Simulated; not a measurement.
# Ga4Ni2Y2, a composed functional: a self-consistent calculation at fixed positions

Program: an electronic-structure code (development build), plane waves with its own PAW datasets. The cell is strained, with displaced atoms. It was generated, and needn't be a real material.

## Input

Lengths are in Å, energies in eV and positions fractional. Keys for the starting density, mixing and convergence are left out.

```yaml
crystal:
  lattice:
    - [4.163549, 0.001129, 0.000628]
    - [2.080401, -5.06268, 0.000776]
    - [-0.001006, 0.000609, -6.672518]
  atoms:
    - { symbol: Ga, position: [0.357495, 0.269308, 0.932731] }
    - { symbol: Ga, position: [0.6279, 0.767114, 0.454447] }
    - { symbol: Ga, position: [0.604852, 0.719893, 0.040524] }
    - { symbol: Ga, position: [0.279559, 0.255141, 0.544805] }
    - { symbol: Ni, position: [0.788951, 0.437476, 0.773253] }
    - { symbol: Ni, position: [0.198918, 0.578483, 0.24989] }
    - { symbol: "Y", position: [0.029305, 0.842733, 0.769391] }
    - { symbol: "Y", position: [0.910958, 0.177808, 0.303213] }
kpoints:
  mp_grid: { grid: [5, 4, 3], shift: [0.0, 0.0, 0.5] }
magnetization:
  spin_polarized: false
scf:
  occupations: { method: gaussian, width: 0.0155 }
  lower_state_search: "off"
hamiltonian:
  pseudopotentials: { kind: paw }
  xc: { exchange: { rpbe: 0.83, b88: 0.17 }, correlation: pbe }
basis:
  ecutwfc: 420
```

## Result

- Free energy: -34564.0944 eV per cell, -4320.5118 eV per atom (its zero depends on the PAW datasets)
- Energy extrapolated to zero smearing: -34564.0943 eV per cell
- Valence electrons: 110
- k-points at the start of the run: 31
- Spin: not polarised

Electrons near each atom are the smooth valence density's integral over a sphere (radii in Å: Ga 1.40, Ni 1.38, Y 1.40). The spheres may overlap, only waves up to 11 Å⁻¹ are summed, and the values aren't ionic charges.

| Atom | Electrons |
|---|---|
| Ga 1 | 12.15 |
| Ga 2 | 12.16 |
| Ga 3 | 12.22 |
| Ga 4 | 12.42 |
| Ni 5 | 17.82 |
| Ni 6 | 17.64 |
| Y 7 | 8.98 |
| Y 8 | 9.04 |

Long-wave Fourier components of the smooth valence density, as its integral over the cell times exp(-iG·r), in electrons:

| h k l | d, Å | Re | Im |
|---|---|---|---|
| 0 0 1 | 6.673 | 0.08 | 2.09 |
| 0 1 0 | 5.063 | -23.8 | 0.77 |
| 0 1 -1 | 4.034 | -20.4 | 2.53 |
| 0 1 1 | 4.033 | 7.50 | 2.50 |
| 1 0 0 | 3.852 | -2.76 | -1.75 |
| 1 1 0 | 3.850 | -14.8 | -4.65 |
| 0 0 2 | 3.336 | -7.36 | 11.8 |
| 1 0 -1 | 3.336 | 9.07 | 1.38 |
| 1 0 1 | 3.335 | -19.4 | 2.98 |
| 1 1 -1 | 3.335 | -8.67 | 4.30 |
| 1 1 1 | 3.334 | 18.9 | -2.02 |
| 0 1 -2 | 2.786 | 12.9 | 0.64 |
| 0 1 2 | 2.786 | 21.9 | -1.16 |
| 1 -1 0 | 2.623 | 11.6 | 5.15 |

This state isn't known to be the ground state.
